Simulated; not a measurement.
# Ni2SrS2, r2SCAN: a self-consistent calculation at fixed positions

Program: an electronic-structure code (development build), plane waves with its own PAW datasets. The cell is a known structure type with other elements put in, then strained and with its atoms displaced. It was generated, and needn't be a real material.

## Input

Lengths are in Å, energies in eV and positions fractional. Keys for the starting density, mixing and convergence are left out.

```yaml
crystal:
  lattice:
    - [2.101339, 3.538083, 0.002041]
    - [-1.956987, 3.454741, -0.017263]
    - [0.031959, -0.01455, 6.545312]
  atoms:
    - { symbol: Ni, position: [0.317729, 0.367606, 0.407881], spin: 4.49 }
    - { symbol: Ni, position: [0.633977, 0.701407, 0.624317], spin: -4.49 }
    - { symbol: Sr, position: [0.992266, 0.9852, 0.01454] }
    - { symbol: S, position: [0.269943, 0.328267, 0.715543] }
    - { symbol: S, position: [0.652473, 0.70236, 0.25903] }
kpoints:
  mp_grid: { grid: [5, 5, 3], shift: [0.5, 0.5, 0.5] }
magnetization:
  spin_polarized: true
scf:
  occupations: { method: fermi_dirac }
hamiltonian:
  pseudopotentials: { kind: paw }
  xc: r2scan
basis:
  ecutwfc: 500
```

## Result

- Free energy: -17061.5687 eV per cell, -3412.3137 eV per atom (its zero depends on the PAW datasets)
- Valence electrons: 58
- Spin: collinear
- Total spin moment of the cell: about -2.0 μB

Electrons near each atom are the smooth valence density's integral over a sphere (radii in Å: Ni 1.38, Sr 1.40, S 1.32). The spheres may overlap, only waves up to 11 Å⁻¹ are summed, and the values aren't ionic charges. The spin moments are the program's own, from other spheres that don't overlap.

| Atom | Electrons | Spin moment, μB |
|---|---|---|
| Ni 1 | 17.73 | -0.81 |
| Ni 2 | 17.58 | -0.90 |
| Sr 3 | 8.11 | -0.01 |
| S 4 | 5.69 | -0.11 |
| S 5 | 5.48 | -0.11 |

Long-wave Fourier components of the smooth valence density, as its integral over the cell times exp(-iG·r), in electrons:

| h k l | d, Å | Re | Im |
|---|---|---|---|
| 0 0 1 | 6.545 | -19.3 | 1.79 |
| 1 0 0 | 3.572 | -12.6 | -2.71 |
| 1 1 0 | 3.494 | -12.5 | 0.91 |
| 0 1 0 | 3.447 | -11.2 | 3.88 |
| 0 0 2 | 3.272 | 5.06 | -3.06 |
| 1 0 1 | 3.144 | 7.30 | 1.43 |
| 1 0 -1 | 3.127 | 25.4 | 6.51 |
| 1 1 -1 | 3.088 | 3.23 | 1.14 |
| 1 1 1 | 3.076 | 26.4 | -4.71 |
| 0 1 -1 | 3.063 | 25.5 | -1.20 |
| 0 1 1 | 3.036 | 5.78 | 1.32 |
| 1 0 2 | 2.421 | 20.8 | -1.21 |
| 1 0 -2 | 2.406 | -16.0 | -6.93 |
| 1 1 -2 | 2.394 | 23.3 | 3.63 |

This state isn't known to be the ground state.
